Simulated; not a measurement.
# Rh3F9, BLYP: a self-consistent calculation at fixed positions

Program: an electronic-structure code (development build), plane waves with its own PAW datasets. The cell matches entry 1010417 of the Crystallography Open Database, at 0.974 times its volume per atom.

## Input

Lengths are in Å, energies in eV and positions fractional. Keys for the starting density, mixing and convergence are left out.

```yaml
crystal:
  lattice:
    - [2.418694, 4.189297, 0.0]
    - [-2.418694, 4.189297, 0.0]
    - [0.0, 0.0, 6.750536]
  atoms:
    - { symbol: Rh, position: [0.0, 0.0, 0.0] }
    - { symbol: Rh, position: [0.3333, 0.3334, 0.667] }
    - { symbol: Rh, position: [0.6667, 0.6666, 0.333] }
    - { symbol: F, position: [0.667, 0.0, 0.5] }
    - { symbol: F, position: [0.333, 0.667, 0.5] }
    - { symbol: F, position: [0.0, 0.333, 0.5] }
    - { symbol: F, position: [0.167, 0.666, 0.167] }
    - { symbol: F, position: [0.167, 0.167, 0.167] }
    - { symbol: F, position: [0.666, 0.167, 0.167] }
    - { symbol: F, position: [0.833, 0.334, 0.833] }
    - { symbol: F, position: [0.334, 0.833, 0.833] }
    - { symbol: F, position: [0.833, 0.833, 0.833] }
kpoints:
  mp_grid: { grid: [4, 4, 3], shift: [0.0, 0.0, 0.5] }
magnetization:
  spin_polarized: false
scf:
  occupations: { method: fermi_dirac }
  lower_state_search: "off"
hamiltonian:
  pseudopotentials: { kind: paw }
  xc: blyp
basis:
  ecutwfc: 420
```

## Result

- Free energy: -26535.7980 eV per cell, -2211.3165 eV per atom (its zero depends on the PAW datasets)
- Energy extrapolated to zero smearing: -26535.6713 eV per cell
- Valence electrons: 114
- k-points at the start of the run: 17
- Spin: not polarised

Electrons near each atom are the smooth valence density's integral over a sphere (radii in Å: Rh 1.40, F 0.96). The spheres may overlap, only waves up to 11 Å⁻¹ are summed, and the values aren't ionic charges.

| Atom | Electrons |
|---|---|
| Rh 1 | 18.56 |
| Rh 2 | 16.01 |
| Rh 3 | 16.01 |
| F 4 | 6.71 |
| F 5 | 6.71 |
| F 6 | 6.71 |
| F 7 | 6.77 |
| F 8 | 6.77 |
| F 9 | 6.77 |
| F 10 | 6.77 |
| F 11 | 6.77 |
| F 12 | 6.77 |

Long-wave Fourier components of the smooth valence density, as the integral over the cell of the density times exp(-iG·r), in electrons:

| h k l | d, Å | Re | Im |
|---|---|---|---|
| 0 0 1 | 6.750 | -0.04 | 0.00 |
| 0 1 0 | 4.189 | 6.01 | 0.00 |
| 1 0 0 | 4.189 | 6.02 | 0.00 |
| 1 1 0 | 4.189 | 6.02 | 0.00 |
| 0 1 1 | 3.560 | 29.4 | 0.00 |
| 0 1 -1 | 3.560 | 11.6 | 0.00 |
| 1 0 1 | 3.560 | 29.4 | 0.00 |
| 1 0 -1 | 3.560 | 11.6 | 0.00 |
| 1 1 1 | 3.560 | 11.6 | 0.00 |
| 1 1 -1 | 3.560 | 29.4 | 0.00 |
| 0 0 2 | 3.375 | -0.31 | 0.00 |
| 0 1 2 | 2.628 | -10.2 | 0.00 |
| 0 1 -2 | 2.628 | 33.2 | 0.00 |
| 1 0 2 | 2.628 | -10.2 | 0.00 |

This state isn't known to be the ground state.
